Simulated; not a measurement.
# Na7, PBE: a self-consistent calculation at fixed positions

Program: an electronic-structure code (development build), plane waves with its own PAW datasets. The cell is a crystal's, with a point defect. It was generated, and needn't be a real material.

## Input

Lengths are in Å, energies in eV and positions fractional. Keys for the starting density, mixing and convergence are left out.

```yaml
crystal:
  lattice:
    - [3.330943, 5.554152, 0.039951]
    - [-3.200619, 5.478909, 0.022059]
    - [0.014447, 0.028906, 5.242899]
  atoms:
    - { symbol: Na, position: [0.139171, 0.196793, 0.292872] }
    - { symbol: Na, position: [0.173837, 0.657099, 0.244129] }
    - { symbol: Na, position: [0.670531, 0.145656, 0.254756] }
    - { symbol: Na, position: [0.672805, 0.659485, 0.261673] }
    - { symbol: Na, position: [0.330663, 0.365109, 0.723901] }
    - { symbol: Na, position: [0.31058, 0.870094, 0.785821] }
    - { symbol: Na, position: [0.82362, 0.858971, 0.773765] }
kpoints:
  mp_grid: { grid: [3, 3, 4], shift: [0.0, 0.5, 0.0] }
magnetization:
  spin_polarized: false
scf:
  occupations: { method: fermi_dirac }
  lower_state_search: "off"
hamiltonian:
  pseudopotentials: { kind: paw }
  xc: pbe
basis:
  ecutwfc: 420
```

## Result

- Free energy: -10403.2243 eV per cell, -1486.1749 eV per atom (its zero depends on the PAW datasets)
- Energy extrapolated to zero smearing: -10403.1694 eV per cell
- Valence electrons: 63
- k-points at the start of the run: 19
- Spin: not polarised

Electrons near each atom are the smooth valence density's integral over a sphere (radii in Å: Na 1.40). The spheres may overlap, only waves up to 11 Å⁻¹ are summed, and the values aren't ionic charges.

| Atom | Electrons |
|---|---|
| Na 1 | 8.33 |
| Na 2 | 8.39 |
| Na 3 | 8.34 |
| Na 4 | 8.33 |
| Na 5 | 8.34 |
| Na 6 | 8.33 |
| Na 7 | 8.33 |

Long-wave Fourier components of the smooth valence density, as its integral over the cell times exp(-iG·r), in electrons:

| h k l | d, Å | Re | Im |
|---|---|---|---|
| 1 0 0 | 5.678 | -2.04 | -6.42 |
| 0 1 0 | 5.563 | 4.02 | 5.54 |
| 1 1 0 | 5.515 | -3.52 | 8.06 |
| 0 0 1 | 5.243 | -0.98 | -7.97 |
| 1 0 1 | 3.872 | 7.03 | -2.77 |
| 1 0 -1 | 3.832 | -7.61 | 4.92 |
| 1 1 1 | 3.821 | -4.21 | -1.07 |
| 0 1 1 | 3.817 | -3.56 | 10.4 |
| 0 1 -1 | 3.813 | 7.42 | -1.12 |
| 1 1 -1 | 3.779 | 8.03 | 2.15 |
| 1 -1 0 | 3.265 | 6.58 | 4.07 |
| 2 1 0 | 3.236 | -6.73 | -3.27 |
| 1 2 0 | 3.172 | 6.06 | -0.06 |
| 2 0 0 | 2.839 | -24.0 | -7.26 |

This state isn't known to be the ground state.
